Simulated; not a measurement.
# Cu4Sn2S6, PBE with spin-orbit coupling: a self-consistent calculation at fixed positions

Program: an electronic-structure code (development build), plane waves with its own PAW datasets. The cell matches entry 7246217 of the Crystallography Open Database, at 0.986 times its volume per atom.

## Input

Lengths are in Å, energies in eV and positions fractional. Keys for the starting density, mixing and convergence are left out.

```yaml
crystal:
  lattice:
    - [3.312857, 5.736143, 0.0]
    - [3.312857, -5.736143, 0.0]
    - [2.213947, 0.0, -6.246781]
  atoms:
    - { symbol: Cu, position: [0.09265, 0.92633, 0.96022] }
    - { symbol: Cu, position: [0.92633, 0.09265, 0.46022] }
    - { symbol: Cu, position: [0.76648, 0.26154, 0.96062] }
    - { symbol: Cu, position: [0.26154, 0.76648, 0.46062] }
    - { symbol: Sn, position: [0.43115, 0.60183, 0.95794] }
    - { symbol: Sn, position: [0.60183, 0.43115, 0.45794] }
    - { symbol: S, position: [0.82424, 0.00336, 0.85078] }
    - { symbol: S, position: [0.00336, 0.82424, 0.35078] }
    - { symbol: S, position: [0.65247, 0.11665, 0.32748] }
    - { symbol: S, position: [0.11665, 0.65247, 0.82748] }
    - { symbol: S, position: [0.45628, 0.27532, 0.86354] }
    - { symbol: S, position: [0.27532, 0.45628, 0.36354] }
kpoints:
  mp_grid: { grid: [4, 4, 3], shift: [0.0, 0.0, 0.5] }
magnetization:
  noncollinear: true
  spin_orbit: true
scf:
  occupations: { method: cold, width: 0.0435 }
hamiltonian:
  pseudopotentials: { kind: paw_fr }
  xc: pbe
basis:
  ecutwfc: 420
```

## Result

- Free energy: -43970.7479 eV per cell, -3664.2290 eV per atom (its zero depends on the PAW datasets)
- Energy extrapolated to zero smearing: -43970.7479 eV per cell
- Valence electrons: 140
- k-points at the start of the run: 17
- Spin: spinor wavefunctions, with every site's spin moment under 0.01 μB

Electrons near each atom are the smooth valence density's integral over a sphere (radii in Å: Cu 1.40, Sn 1.40, S 1.32). The spheres may overlap, only waves up to 11 Å⁻¹ are summed, and the values aren't ionic charges.

| Atom | Electrons |
|---|---|
| Cu 1 | 18.84 |
| Cu 2 | 18.84 |
| Cu 3 | 18.92 |
| Cu 4 | 18.92 |
| Sn 5 | 12.28 |
| Sn 6 | 12.28 |
| S 7 | 5.49 |
| S 8 | 5.49 |
| S 9 | 5.44 |
| S 10 | 5.44 |
| S 11 | 5.48 |
| S 12 | 5.48 |

Long-wave Fourier components of the smooth valence density, as its integral over the cell times exp(-iG·r), in electrons:

| h k l | d, Å | Re | Im |
|---|---|---|---|
| 1 -1 0 | 5.736 | -7.59 | 0.00 |
| 0 1 0 | 5.485 | 13.5 | -0.85 |
| 1 0 0 | 5.485 | 13.5 | -0.85 |
| 0 1 1 | 4.895 | 1.22 | -7.76 |
| 1 0 1 | 4.895 | -1.22 | 7.76 |
| 1 -1 1 | 4.225 | 3.28 | -10.5 |
| 1 -1 -1 | 4.225 | -3.28 | -10.5 |
| 0 1 -1 | 3.628 | -1.20 | -6.51 |
| 1 0 -1 | 3.628 | 1.20 | 6.51 |
| 1 -2 0 | 3.261 | -2.19 | 1.05 |
| 2 -1 0 | 3.261 | -2.19 | -1.05 |
| 0 1 2 | 3.139 | 10.4 | 5.88 |
| 1 0 2 | 3.139 | 10.4 | 5.88 |
| 0 0 2 | 3.123 | 60.9 | 52.3 |

This state isn't known to be the ground state.
